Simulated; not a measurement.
# InBi2As2S6, r2SCAN: a self-consistent calculation at fixed positions

Program: an electronic-structure code (development build), plane waves with its own PAW datasets. The cell is a known structure type with other elements put in, at an estimated volume. It was generated, and needn't be a real material.

## Input

Lengths are in Å, energies in eV and positions fractional. Keys for the starting density, mixing and convergence are left out.

```yaml
crystal:
  lattice:
    - [6.821943, 0.0, 0.0]
    - [-3.410972, 5.907977, 0.0]
    - [0.0, 0.0, 7.316228]
  atoms:
    - { symbol: In, position: [0.0, 0.0, 0.0] }
    - { symbol: Bi, position: [0.33333, 0.66667, 0.3823] }
    - { symbol: Bi, position: [0.66667, 0.33333, 0.6177] }
    - { symbol: As, position: [0.33333, 0.66667, 0.9266] }
    - { symbol: As, position: [0.66667, 0.33333, 0.0734] }
    - { symbol: S, position: [0.2051, 0.3346, 0.7684] }
    - { symbol: S, position: [0.6654, 0.8705, 0.7684] }
    - { symbol: S, position: [0.1295, 0.7949, 0.7684] }
    - { symbol: S, position: [0.7949, 0.6654, 0.2316] }
    - { symbol: S, position: [0.3346, 0.1295, 0.2316] }
    - { symbol: S, position: [0.8705, 0.2051, 0.2316] }
kpoints:
  mp_grid: { grid: [3, 3, 3], shift: [0.0, 0.0, 0.0] }
magnetization:
  spin_polarized: false
scf:
  occupations: { method: cold, width: 0.0172 }
  lower_state_search: "off"
hamiltonian:
  pseudopotentials: { kind: paw }
  xc: r2scan
basis:
  ecutwfc: 500
```

## Result

- Free energy: -45597.7953 eV per cell, -4145.2541 eV per atom (its zero depends on the PAW datasets)
- Energy extrapolated to zero smearing: -45597.7950 eV per cell
- Valence electrons: 109
- k-points at the start of the run: 8
- Spin: not polarised

Electrons near each atom are the smooth valence density's integral over a sphere (radii in Å: In 1.40, Bi 1.40, As 1.40, S 1.32). The spheres may overlap, only waves up to 11 Å⁻¹ are summed, and the values aren't ionic charges.

| Atom | Electrons |
|---|---|
| In 1 | 11.42 |
| Bi 2 | 12.49 |
| Bi 3 | 12.49 |
| As 4 | 14.07 |
| As 5 | 14.07 |
| S 6 | 5.26 |
| S 7 | 5.26 |
| S 8 | 5.26 |
| S 9 | 5.26 |
| S 10 | 5.26 |
| S 11 | 5.26 |

Long-wave Fourier components of the smooth valence density, as its integral over the cell times exp(-iG·r), in electrons:

| h k l | d, Å | Re | Im |
|---|---|---|---|
| 0 0 1 | 7.316 | 20.4 | 0.00 |
| 0 1 0 | 5.908 | -10.0 | 0.00 |
| 1 0 0 | 5.908 | -10.0 | 0.00 |
| 1 -1 0 | 5.908 | -10.0 | 0.00 |
| 0 1 1 | 4.596 | 3.89 | 0.00 |
| 0 1 -1 | 4.596 | 11.0 | 0.00 |
| 1 0 1 | 4.596 | 11.0 | 0.00 |
| 1 0 -1 | 4.596 | 3.89 | 0.00 |
| 1 -1 1 | 4.596 | 3.89 | 0.00 |
| 1 -1 -1 | 4.596 | 11.0 | 0.00 |
| 0 0 2 | 3.658 | 3.70 | 0.00 |
| 1 1 0 | 3.411 | 40.5 | 0.00 |
| 1 -2 0 | 3.411 | 40.5 | 0.00 |
| 2 -1 0 | 3.411 | 40.5 | 0.00 |

This state isn't known to be the ground state.
